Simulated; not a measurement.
# Mg2In4S8Se, r2SCAN: a self-consistent calculation at fixed positions

Program: an electronic-structure code (development build), plane waves with its own PAW datasets. The cell is a crystal's, with a point defect. It was generated, and needn't be a real material.

## Input

Lengths are in Å, energies in eV and positions fractional. Keys for the starting density, mixing and convergence are left out.

```yaml
crystal:
  lattice:
    - [-0.052071, 5.241092, 5.573461]
    - [5.374196, -0.035452, 5.556841]
    - [5.585302, 5.435578, -0.246558]
  atoms:
    - { symbol: Mg, position: [0.004359, 0.982441, 0.995567] }
    - { symbol: Mg, position: [0.247185, 0.224847, 0.260568] }
    - { symbol: In, position: [0.573622, 0.645419, 0.654795] }
    - { symbol: In, position: [0.104223, 0.647821, 0.633184] }
    - { symbol: In, position: [0.659019, 0.592194, 0.151881] }
    - { symbol: In, position: [0.592164, 0.137813, 0.59516] }
    - { symbol: S, position: [0.377213, 0.382057, 0.381789] }
    - { symbol: S, position: [0.386317, 0.81588, 0.882105] }
    - { symbol: S, position: [0.382417, 0.414882, 0.801169] }
    - { symbol: S, position: [0.903664, 0.371266, 0.851313] }
    - { symbol: S, position: [0.847923, 0.391685, 0.367369] }
    - { symbol: S, position: [0.859736, 0.860121, 0.854771] }
    - { symbol: S, position: [0.374162, 0.855413, 0.421156] }
    - { symbol: S, position: [0.863341, 0.88665, 0.38832] }
    - { symbol: Se, position: [0.642321, 0.967577, 0.262761] }
kpoints:
  mp_grid: { grid: [3, 3, 3], shift: [0.5, 0.0, 0.0] }
magnetization:
  spin_polarized: false
scf:
  occupations: { method: cold, width: 0.0706 }
  lower_state_search: "off"
hamiltonian:
  pseudopotentials: { kind: paw }
  xc: r2scan
basis:
  ecutwfc: 500
```

## Result

- Free energy: -39030.5376 eV per cell, -2602.0358 eV per atom (its zero depends on the PAW datasets)
- Energy extrapolated to zero smearing: -39030.5376 eV per cell
- Valence electrons: 136
- k-points at the start of the run: 14
- Spin: not polarised

Electrons near each atom are the smooth valence density's integral over a sphere (radii in Å: Mg 1.40, In 1.40, S 1.32, Se 1.40). The spheres may overlap, only waves up to 11 Å⁻¹ are summed, and the values aren't ionic charges.

| Atom | Electrons |
|---|---|
| Mg 1 | 9.01 |
| Mg 2 | 8.94 |
| In 3 | 11.70 |
| In 4 | 11.56 |
| In 5 | 11.44 |
| In 6 | 11.43 |
| S 7 | 5.44 |
| S 8 | 5.49 |
| S 9 | 5.46 |
| S 10 | 5.28 |
| S 11 | 5.52 |
| S 12 | 5.39 |
| S 13 | 5.64 |
| S 14 | 5.74 |
| Se 15 | 15.73 |

Long-wave Fourier components of the smooth valence density, as its integral over the cell times exp(-iG·r), in electrons:

| h k l | d, Å | Re | Im |
|---|---|---|---|
| 0 0 1 | 6.613 | -13.5 | -4.75 |
| 1 0 0 | 6.306 | -17.5 | 16.7 |
| 0 1 0 | 6.288 | 5.39 | 13.3 |
| 1 1 1 | 6.240 | 2.07 | 3.06 |
| 1 1 0 | 5.680 | -7.52 | 8.41 |
| 0 1 1 | 5.500 | -6.77 | -12.9 |
| 1 0 1 | 5.351 | 23.1 | 8.87 |
| 1 0 -1 | 4.045 | 5.47 | -4.14 |
| 0 1 -1 | 3.976 | 13.9 | 15.5 |
| 1 1 2 | 3.890 | 24.1 | -2.39 |
| 1 2 1 | 3.863 | 21.4 | 12.0 |
| 2 1 1 | 3.818 | 1.72 | -3.34 |
| 1 -1 0 | 3.783 | 8.92 | 7.28 |
| 1 1 -1 | 3.491 | 13.4 | -31.6 |

This state isn't known to be the ground state.
